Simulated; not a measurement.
# O12Ti4Os4, PBE +U: a self-consistent calculation at fixed positions

Program: an electronic-structure code (development build), plane waves with its own PAW datasets. The cell is a known structure type with other elements put in, at an estimated volume. It was generated, and needn't be a real material.

## Input

Lengths are in Å, energies in eV and positions fractional. Keys for the starting density, mixing and convergence are left out.

```yaml
crystal:
  lattice:
    - [2.33947075, 1.20955503, -8.42061315]
    - [2.33947075, -4.52487966, 0.0]
    - [3.20616403, 1.65766232, 4.21030658]
  atoms:
    - { symbol: O, position: [0.2575, 0.2975, 0.75] }
    - { symbol: O, position: [0.7575, 0.7975, 0.75] }
    - { symbol: O, position: [0.395, 0.84, 0.75] }
    - { symbol: O, position: [0.895, 0.34, 0.75] }
    - { symbol: O, position: [0.0975, 0.8625, 0.75] }
    - { symbol: O, position: [0.5975, 0.3625, 0.75] }
    - { symbol: O, position: [0.2425, 0.2025, 0.25] }
    - { symbol: O, position: [0.7425, 0.7025, 0.25] }
    - { symbol: O, position: [0.105, 0.66, 0.25] }
    - { symbol: O, position: [0.605, 0.16, 0.25] }
    - { symbol: O, position: [0.4025, 0.6375, 0.25] }
    - { symbol: O, position: [0.9025, 0.1375, 0.25] }
    - { symbol: Ti, position: [0.142, 0.0, 0.426], spin: -1.0 }
    - { symbol: Ti, position: [0.642, 0.5, 0.426], spin: -1.0 }
    - { symbol: Ti, position: [0.358, 0.5, 0.574], spin: -1.0 }
    - { symbol: Ti, position: [0.858, 0.0, 0.574], spin: -1.0 }
    - { symbol: Os, position: [0.358, 0.0, 0.074], spin: 2.0 }
    - { symbol: Os, position: [0.858, 0.5, 0.074], spin: 2.0 }
    - { symbol: Os, position: [0.142, 0.5, 0.926], spin: 2.0 }
    - { symbol: Os, position: [0.642, 0.0, 0.926], spin: 2.0 }
kpoints:
  mp_grid: { grid: [3, 4, 4], shift: [0.0, 0.0, 0.0] }
magnetization:
  spin_polarized: true
scf:
  occupations: { method: fermi_dirac }
hamiltonian:
  pseudopotentials: { kind: paw }
  xc: pbe
  hubbard:
    projectors: all-electron-ortho-atomic
    sites: [{ species: Ti, l: d, u: 3.5, j: 0.98 }]
basis:
  ecutwfc: 420
```

## Result

- Free energy: -62336.5214 eV per cell, -3116.8261 eV per atom (its zero depends on the PAW datasets)
- Energy extrapolated to zero smearing: -62336.3318 eV per cell
- Valence electrons: 184
- k-points at the start of the run: 26 (the crystal's symmetry wasn't imposed)
- Spin: collinear
- Total spin moment of the cell: about -0.4 μB

Electrons near each atom are the smooth valence density's integral over a sphere (radii in Å: O 0.95, Ti 1.40, Os 1.40). The spheres may overlap, only waves up to 11 Å⁻¹ are summed, and the values aren't ionic charges. The spin moments are the program's own, from other spheres that don't overlap.

| Atom | Electrons | Spin moment, μB |
|---|---|---|
| O 1 | 5.80 | 0.04 |
| O 2 | 5.80 | 0.04 |
| O 3 | 5.80 | 0.03 |
| O 4 | 5.80 | 0.04 |
| O 5 | 5.79 | 0.04 |
| O 6 | 5.79 | 0.03 |
| O 7 | 5.79 | 0.04 |
| O 8 | 5.80 | 0.03 |
| O 9 | 5.79 | 0.04 |
| O 10 | 5.80 | 0.04 |
| O 11 | 5.80 | 0.04 |
| O 12 | 5.80 | 0.04 |
| Ti 13 | 11.71 | -0.56 |
| Ti 14 | 11.71 | -0.54 |
| Ti 15 | 11.71 | -0.56 |
| Ti 16 | 11.71 | -0.54 |
| Os 17 | 15.10 | 0.36 |
| Os 18 | 15.10 | 0.41 |
| Os 19 | 15.10 | 0.37 |
| Os 20 | 15.10 | 0.40 |

Long-wave Fourier components of the smooth valence density, as its integral over the cell times exp(-iG·r), in electrons:

| h k l | d, Å | Re | Im |
|---|---|---|---|
| 0 0 1 | 4.702 | 10.5 | 0.00 |
| 1 1 0 | 4.210 | -4.45 | -0.01 |
| 1 -1 0 | 4.210 | -4.44 | -0.01 |
| 2 0 -1 | 4.210 | -4.45 | -0.02 |
| 1 -1 -1 | 3.740 | -24.4 | -0.02 |
| 2 0 0 | 3.740 | -24.4 | -0.03 |
| 1 1 -1 | 3.740 | -24.4 | -0.01 |
| 0 1 1 | 3.455 | 0.01 | -0.03 |
| 0 1 -1 | 3.455 | -0.01 | -0.04 |
| 1 0 1 | 3.274 | -0.05 | 0.01 |
| 2 1 -1 | 3.245 | 0.00 | -0.02 |
| 2 -1 -1 | 3.245 | -0.03 | 0.02 |
| 2 1 0 | 3.015 | -0.01 | -0.08 |
| 2 -1 0 | 3.015 | -0.02 | 0.09 |

This state isn't known to be the ground state.
